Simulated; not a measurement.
# Ca2Cu2Sb2, PBE: a self-consistent calculation at fixed positions

Program: an electronic-structure code (development build), plane waves with its own PAW datasets. The cell is a crystal's, with a point defect. It was generated, and needn't be a real material.

## Input

Lengths are in Å, energies in eV and positions fractional. Keys for the starting density, mixing and convergence are left out.

```yaml
crystal:
  lattice:
    - [4.393961, -0.004621, 0.024778]
    - [-2.200983, 3.834765, -0.008149]
    - [0.045348, 0.00896, 8.082457]
  atoms:
    - { symbol: Ca, position: [0.014778, 0.010279, 0.018896] }
    - { symbol: Ca, position: [0.998807, 0.993617, 0.492813] }
    - { symbol: Cu, position: [0.36729, 0.687754, 0.746892] }
    - { symbol: Sb, position: [0.672261, 0.31914, 0.238753] }
    - { symbol: Cu, position: [0.343229, 0.66152, 0.249421] }
    - { symbol: Sb, position: [0.662548, 0.318247, 0.761777] }
kpoints:
  mp_grid: { grid: [5, 5, 3], shift: [0.0, 0.5, 0.5] }
magnetization:
  spin_polarized: false
scf:
  occupations: { method: fermi_dirac }
  lower_state_search: "off"
hamiltonian:
  pseudopotentials: { kind: paw }
  xc: pbe
basis:
  ecutwfc: 420
```

## Result

- Free energy: -29856.4611 eV per cell, -4976.0769 eV per atom (its zero depends on the PAW datasets)
- Energy extrapolated to zero smearing: -29856.4215 eV per cell
- Valence electrons: 88
- k-points at the start of the run: 38
- Spin: not polarised

Electrons near each atom are the smooth valence density's integral over a sphere (radii in Å: Ca 1.40, Cu 1.40, Sb 1.40). The spheres may overlap, only waves up to 11 Å⁻¹ are summed, and the values aren't ionic charges.

| Atom | Electrons |
|---|---|
| Ca 1 | 8.51 |
| Ca 2 | 8.45 |
| Cu 3 | 18.61 |
| Sb 4 | 13.41 |
| Cu 5 | 18.64 |
| Sb 6 | 13.33 |

Long-wave Fourier components of the smooth valence density, as the integral over the cell of the density times exp(-iG·r), in electrons:

| h k l | d, Å | Re | Im |
|---|---|---|---|
| 0 0 1 | 8.082 | 1.65 | -1.46 |
| 0 0 2 | 4.041 | -40.6 | -1.71 |
| 0 1 0 | 3.832 | -10.1 | 8.84 |
| 1 -1 0 | 3.815 | -12.5 | 11.3 |
| 1 0 0 | 3.808 | -16.8 | -7.25 |
| 0 1 1 | 3.466 | -1.74 | -0.89 |
| 1 -1 1 | 3.462 | -0.38 | -2.12 |
| 0 1 -1 | 3.460 | 0.65 | -3.51 |
| 1 0 1 | 3.460 | -1.78 | -2.60 |
| 1 -1 -1 | 3.439 | -1.12 | -0.60 |
| 1 0 -1 | 3.431 | 0.60 | 4.17 |
| 1 0 2 | 2.787 | 35.1 | 6.98 |
| 1 -1 2 | 2.786 | 32.4 | -12.9 |
| 0 1 2 | 2.784 | 30.5 | -10.6 |

This state isn't known to be the ground state.
